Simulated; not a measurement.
# Co9Er3, a composed functional: a self-consistent calculation at fixed positions

Program: an electronic-structure code (development build), plane waves with its own PAW datasets. The cell is strained, with displaced atoms. It was generated, and needn't be a real material.

## Input

Lengths are in Å, energies in eV and positions fractional. Keys for the starting density, mixing and convergence are left out.

```yaml
crystal:
  lattice:
    - [5.221396, -0.038076, 0.027468]
    - [-2.643672, 4.43112, 0.032905]
    - [-2.575913, 1.579478, 8.637248]
  atoms:
    - { symbol: Co, position: [0.57791, 0.420254, 0.250186] }
    - { symbol: Co, position: [0.56528, 0.882428, 0.223712] }
    - { symbol: Co, position: [0.080489, 0.390068, 0.212231] }
    - { symbol: Co, position: [0.470945, 0.600771, 0.77555] }
    - { symbol: Co, position: [0.917438, 0.585098, 0.784357] }
    - { symbol: Co, position: [0.425098, 0.083298, 0.771223] }
    - { symbol: Er, position: [0.104841, 0.876916, 0.396571] }
    - { symbol: Er, position: [0.852897, 0.1028, 0.597191] }
    - { symbol: Co, position: [0.383037, 0.691006, 0.003377] }
    - { symbol: Co, position: [0.691151, 0.356651, 0.001459] }
    - { symbol: Co, position: [0.505556, 0.502268, 0.498539] }
    - { symbol: Er, position: [0.98222, 0.982193, 0.964388] }
kpoints:
  mp_grid: { grid: [4, 4, 2], shift: [0.0, 0.5, 0.0] }
magnetization:
  spin_polarized: false
scf:
  occupations: { method: fermi_dirac, width: 0.1296 }
  lower_state_search: "off"
hamiltonian:
  pseudopotentials: { kind: paw }
  xc: { exchange: slater, correlation: lyp }
basis:
  ecutwfc: 420
```

## Result

- Free energy: -80623.3682 eV per cell, -6718.6140 eV per atom (its zero depends on the PAW datasets)
- Energy extrapolated to zero smearing: -80621.6173 eV per cell
- Valence electrons: 219
- k-points at the start of the run: 16
- Spin: not polarised

Electrons near each atom are the smooth valence density's integral over a sphere (radii in Å: Co 1.39, Er 1.40). The spheres may overlap, only waves up to 11 Å⁻¹ are summed, and the values aren't ionic charges.

| Atom | Electrons |
|---|---|
| Co 1 | 16.59 |
| Co 2 | 16.67 |
| Co 3 | 16.60 |
| Co 4 | 16.70 |
| Co 5 | 16.70 |
| Co 6 | 16.62 |
| Er 7 | 20.03 |
| Er 8 | 20.05 |
| Co 9 | 16.76 |
| Co 10 | 16.73 |
| Co 11 | 16.35 |
| Er 12 | 20.04 |

Long-wave Fourier components of the smooth valence density, as its integral over the cell times exp(-iG·r), in electrons:

| h k l | d, Å | Re | Im |
|---|---|---|---|
| 0 0 1 | 8.634 | 17.9 | 3.24 |
| 1 -1 -1 | 4.456 | -23.0 | 3.08 |
| 1 0 0 | 4.414 | -16.9 | 13.2 |
| 0 1 0 | 4.333 | -9.77 | 8.36 |
| 0 0 2 | 4.317 | -12.2 | 10.6 |
| 1 -1 0 | 4.268 | 13.5 | 1.30 |
| 0 1 1 | 4.203 | -9.59 | 10.5 |
| 1 0 -1 | 4.194 | 2.52 | 0.90 |
| 1 -1 -2 | 3.710 | -22.3 | -9.50 |
| 1 0 1 | 3.710 | -11.0 | 2.61 |
| 0 1 -1 | 3.610 | -5.52 | -2.00 |
| 1 -1 1 | 3.404 | -6.75 | 3.67 |
| 0 1 2 | 3.394 | -8.55 | 3.86 |
| 1 0 -2 | 3.349 | 0.47 | -2.39 |

This state isn't known to be the ground state.
